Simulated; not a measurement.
# Ag4Se2, r2SCAN0: a self-consistent calculation at fixed positions

Program: an electronic-structure code (development build), plane waves with its own PAW datasets. The cell is a known structure type with other elements put in, at an estimated volume. It was generated, and needn't be a real material.

## Input

Lengths are in Å, energies in eV and positions fractional. Keys for the starting density, mixing and convergence are left out.

```yaml
crystal:
  lattice:
    - [4.368642, 0.0, 0.0]
    - [0.0, 7.135448, 0.0]
    - [-1.455891, 0.0, 8.238478]
  atoms:
    - { symbol: Ag, position: [0.5, 0.0, 0.5] }
    - { symbol: Ag, position: [0.5, 0.5, 0.5] }
    - { symbol: Se, position: [0.25, 0.25, 0.25] }
    - { symbol: Se, position: [0.75, 0.75, 0.75] }
    - { symbol: Ag, position: [0.875, 0.375, 0.875] }
    - { symbol: Ag, position: [0.125, 0.875, 0.125] }
kpoints:
  mp_grid: { grid: [3, 2, 1], shift: [0, 0, 0] }
magnetization:
  spin_polarized: false
scf:
  occupations: { method: gaussian, width: 0.013 }
hamiltonian:
  pseudopotentials: { kind: paw }
  xc: r2scan0
basis:
  ecutwfc: 500
```

## Result

The hybrid ran on the mesh above. Its free energy and density were then corrected to a 4×3×3 mesh, by adding the change that an r2SCAN run showed between the two meshes.

- Free energy: -41364.1751 eV per cell, -6894.0292 eV per atom (its zero depends on the PAW datasets)
- Valence electrons: 108
- k-points at the start of the run: 4
- Spin: not polarised

Electrons near each atom are the smooth valence density's integral over a sphere (radii in Å: Ag 1.40, Se 1.40). The spheres may overlap, only waves up to 11 Å⁻¹ are summed, and the values aren't ionic charges.

| Atom | Electrons |
|---|---|
| Ag 1 | 17.80 |
| Ag 2 | 17.80 |
| Se 3 | 14.80 |
| Se 4 | 14.80 |
| Ag 5 | 17.72 |
| Ag 6 | 17.72 |

Long-wave Fourier components of the smooth valence density, as the integral over the cell of the density times exp(-iG·r), in electrons:

| h k l | d, Å | Re | Im |
|---|---|---|---|
| 0 0 1 | 8.239 | -10.5 | 0.00 |
| 0 1 1 | 5.394 | -12.1 | -16.5 |
| 0 1 -1 | 5.394 | 12.1 | 16.5 |
| 1 0 0 | 4.302 | -9.08 | 0.00 |
| 0 0 2 | 4.119 | 4.24 | 0.00 |
| 1 0 -1 | 4.119 | 85.8 | 0.00 |
| 1 1 0 | 3.684 | -10.1 | -14.4 |
| 1 -1 0 | 3.684 | 10.1 | -14.4 |
| 0 2 0 | 3.568 | 4.15 | 28.1 |
| 0 1 2 | 3.567 | 19.9 | -19.9 |
| 0 1 -2 | 3.567 | -19.9 | 19.9 |
| 1 0 1 | 3.567 | 4.08 | 0.00 |
| 1 1 -1 | 3.567 | 0.01 | 0.02 |
| 1 -1 -1 | 3.567 | -0.01 | 0.02 |

This state isn't known to be the ground state.
